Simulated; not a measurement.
# EuCuGa3, a composed functional: a self-consistent calculation at fixed positions

Program: an electronic-structure code (development build), plane waves with its own PAW datasets. The cell matches entry 4344616 of the Crystallography Open Database, at 0.996 times its volume per atom.

## Input

Lengths are in Å, energies in eV and positions fractional. Keys for the starting density, mixing and convergence are left out.

```yaml
crystal:
  lattice:
    - [0.0, 4.253196, 0.0]
    - [4.253196, 0.0, 0.0]
    - [2.126598, 2.126598, -5.337741]
  atoms:
    - { symbol: Eu, position: [0.1352, 0.1352, 0.7296] }
    - { symbol: Cu, position: [0.52181, 0.52181, 0.95638] }
    - { symbol: Ga, position: [0.884, 0.384, 0.232] }
    - { symbol: Ga, position: [0.384, 0.884, 0.232] }
    - { symbol: Ga, position: [0.75099, 0.75099, 0.49802] }
kpoints:
  mp_grid: { grid: [5, 5, 4], shift: [0.5, 0.5, 0.0] }
magnetization:
  spin_polarized: false
scf:
  occupations: { method: fermi_dirac, width: 0.0423 }
  lower_state_search: "off"
hamiltonian:
  pseudopotentials: { kind: paw }
  xc: { exchange: { pbe: 0.59, rpbe: 0.41 }, correlation: pbe }
basis:
  ecutwfc: 420
```

## Result

- Free energy: -26749.3128 eV per cell, -5349.8626 eV per atom (its zero depends on the PAW datasets)
- Energy extrapolated to zero smearing: -26749.2347 eV per cell
- Valence electrons: 75
- k-points at the start of the run: 33
- Spin: not polarised

Electrons near each atom are the smooth valence density's integral over a sphere (radii in Å: Eu 1.40, Cu 1.40, Ga 1.40). The spheres may overlap, only waves up to 11 Å⁻¹ are summed, and the values aren't ionic charges.

| Atom | Electrons |
|---|---|
| Eu 1 | 14.68 |
| Cu 2 | 18.65 |
| Ga 3 | 12.10 |
| Ga 4 | 12.10 |
| Ga 5 | 12.30 |

Long-wave Fourier components of the smooth valence density, as its integral over the cell times exp(-iG·r), in electrons:

| h k l | d, Å | Re | Im |
|---|---|---|---|
| 0 0 1 | 5.338 | 6.12 | -4.38 |
| 0 1 0 | 3.951 | -8.17 | 3.72 |
| 0 1 1 | 3.951 | -8.17 | -3.71 |
| 1 0 0 | 3.951 | -8.17 | 3.72 |
| 1 0 1 | 3.951 | -8.17 | -3.71 |
| 1 1 1 | 3.007 | 15.0 | 0.00 |
| 1 -1 0 | 3.007 | 15.0 | 0.00 |
| 0 1 2 | 2.729 | -20.2 | 7.96 |
| 0 1 -1 | 2.729 | -20.2 | -7.96 |
| 1 0 2 | 2.729 | -20.2 | 7.96 |
| 1 0 -1 | 2.729 | -20.2 | -7.96 |
| 0 0 2 | 2.669 | -4.57 | 1.41 |
| 1 1 0 | 2.620 | 1.72 | -28.6 |
| 1 1 2 | 2.620 | 1.72 | 28.6 |

A later search on this cell and these settings reached a state 4.5 meV per atom lower, so the state above isn't the ground state.
